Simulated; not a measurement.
# HgRb2S2O6, r2SCAN with spin-orbit coupling: a self-consistent calculation at fixed positions

Program: an electronic-structure code (development build), plane waves with its own PAW datasets. The cell is a known structure type with other elements put in, at an estimated volume. It was generated, and needn't be a real material.

## Input

Lengths are in Å, energies in eV and positions fractional. Keys for the starting density, mixing and convergence are left out.

```yaml
crystal:
  lattice:
    - [5.59666, 0.0, 0.0]
    - [-2.79833, 4.846854, 0.0]
    - [-2.79833, 1.615618, 6.380999]
  atoms:
    - { symbol: Hg, position: [0.0, 0.0, 0.0] }
    - { symbol: Rb, position: [0.8038, 0.1962, 0.4113] }
    - { symbol: Rb, position: [0.1962, 0.8038, 0.5887] }
    - { symbol: S, position: [0.62695, 0.37305, 0.88075] }
    - { symbol: S, position: [0.37305, 0.62695, 0.11925] }
    - { symbol: O, position: [0.74441, 0.25559, 0.77203] }
    - { symbol: O, position: [0.74441, 0.71679, 0.77203] }
    - { symbol: O, position: [0.28321, 0.25559, 0.77203] }
    - { symbol: O, position: [0.25559, 0.74441, 0.22797] }
    - { symbol: O, position: [0.71679, 0.74441, 0.22797] }
    - { symbol: O, position: [0.25559, 0.28321, 0.22797] }
kpoints:
  mp_grid: { grid: [4, 4, 3], shift: [0.5, 0.5, 0.0] }
magnetization:
  noncollinear: true
  spin_orbit: true
scf:
  occupations: { method: fermi_dirac }
hamiltonian:
  pseudopotentials: { kind: paw_fr }
  xc: r2scan
basis:
  ecutwfc: 500
```

## Result

- Free energy: -25572.0992 eV per cell, -2324.7363 eV per atom (its zero depends on the PAW datasets)
- Energy extrapolated to zero smearing: -25572.0992 eV per cell
- Valence electrons: 86
- k-points at the start of the run: 16
- Spin: spinor wavefunctions, with every site's spin moment under 0.01 μB

Electrons near each atom are the smooth valence density's integral over a sphere (radii in Å: Hg 1.40, Rb 1.40, S 1.32, O 0.95). The spheres may overlap, only waves up to 11 Å⁻¹ are summed, and the values aren't ionic charges.

| Atom | Electrons |
|---|---|
| Hg 1 | 18.61 |
| Rb 2 | 7.49 |
| Rb 3 | 7.49 |
| S 4 | 6.86 |
| S 5 | 6.86 |
| O 6 | 5.76 |
| O 7 | 5.76 |
| O 8 | 5.76 |
| O 9 | 5.76 |
| O 10 | 5.76 |
| O 11 | 5.76 |

Long-wave Fourier components of the smooth valence density, as its integral over the cell times exp(-iG·r), in electrons:

| h k l | d, Å | Re | Im |
|---|---|---|---|
| 0 0 1 | 6.381 | 17.0 | 0.00 |
| 1 0 0 | 4.699 | 11.8 | 0.00 |
| 0 1 0 | 4.699 | 11.8 | 0.00 |
| 1 -1 -1 | 4.699 | 11.8 | 0.00 |
| 1 0 -1 | 4.324 | 16.3 | 0.00 |
| 0 1 1 | 4.324 | 16.3 | 0.00 |
| 1 -1 0 | 4.324 | 16.3 | 0.00 |
| 0 1 -1 | 3.405 | 0.28 | 0.00 |
| 1 0 1 | 3.405 | 0.28 | 0.00 |
| 1 -1 -2 | 3.405 | 0.28 | 0.00 |
| 0 0 2 | 3.191 | -9.08 | 0.00 |
| 0 1 2 | 3.004 | 28.5 | 0.00 |
| 1 0 -2 | 3.004 | 28.5 | 0.00 |
| 1 -1 1 | 3.004 | 28.5 | 0.00 |

This state isn't known to be the ground state.
